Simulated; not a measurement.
# CuYO2, PBE: a self-consistent calculation at fixed positions

Program: an electronic-structure code (development build), plane waves with its own PAW datasets. The cell is a known structure type with other elements put in, at an estimated volume. It was generated, and needn't be a real material.

## Input

Lengths are in Å, energies in eV and positions fractional. Keys for the starting density, mixing and convergence are left out.

```yaml
crystal:
  lattice:
    - [3.316478, 0.0, 0.0]
    - [-1.658239, 2.872157, 0.0]
    - [-1.658239, 0.957382, 5.971362]
  atoms:
    - { symbol: Cu, position: [0.0, 0.0, 0.0] }
    - { symbol: "Y", position: [0.5, 0.5, 0.5] }
    - { symbol: O, position: [0.1091, 0.8909, 0.3273] }
    - { symbol: O, position: [0.8909, 0.1091, 0.6727] }
kpoints:
  mp_grid: { grid: [6, 6, 3], shift: [0.5, 0.5, 0.0] }
magnetization:
  spin_polarized: false
scf:
  occupations: { method: fermi_dirac }
  lower_state_search: "off"
hamiltonian:
  pseudopotentials: { kind: paw }
  xc: pbe
basis:
  ecutwfc: 420
```

## Result

- Free energy: -11612.6342 eV per cell, -2903.1586 eV per atom (its zero depends on the PAW datasets)
- Energy extrapolated to zero smearing: -11612.6342 eV per cell
- Valence electrons: 42
- k-points at the start of the run: 33
- Spin: not polarised

Electrons near each atom are the smooth valence density's integral over a sphere (radii in Å: Cu 1.40, Y 1.40, O 0.95). The spheres may overlap, only waves up to 11 Å⁻¹ are summed, and the values aren't ionic charges.

| Atom | Electrons |
|---|---|
| Cu 1 | 18.48 |
| Y 2 | 9.41 |
| O 3 | 5.79 |
| O 4 | 5.79 |

Long-wave Fourier components of the smooth valence density, as its integral over the cell times exp(-iG·r), in electrons:

| h k l | d, Å | Re | Im |
|---|---|---|---|
| 0 0 1 | 5.971 | 3.50 | 0.00 |
| 0 0 2 | 2.986 | 14.8 | 0.00 |
| 1 0 0 | 2.836 | 15.9 | 0.00 |
| 1 -1 -1 | 2.836 | 15.9 | 0.00 |
| 0 1 0 | 2.836 | 15.9 | 0.00 |
| 0 1 1 | 2.735 | 20.3 | 0.00 |
| 1 0 -1 | 2.735 | 20.3 | 0.00 |
| 1 -1 0 | 2.735 | 20.3 | 0.00 |
| 1 -1 -2 | 2.418 | 9.99 | 0.00 |
| 1 0 1 | 2.418 | 9.99 | 0.00 |
| 0 1 -1 | 2.418 | 9.99 | 0.00 |
| 0 1 2 | 2.241 | 2.02 | 0.00 |
| 1 0 -2 | 2.241 | 2.02 | 0.00 |
| 1 -1 1 | 2.241 | 2.02 | 0.00 |

This state isn't known to be the ground state.
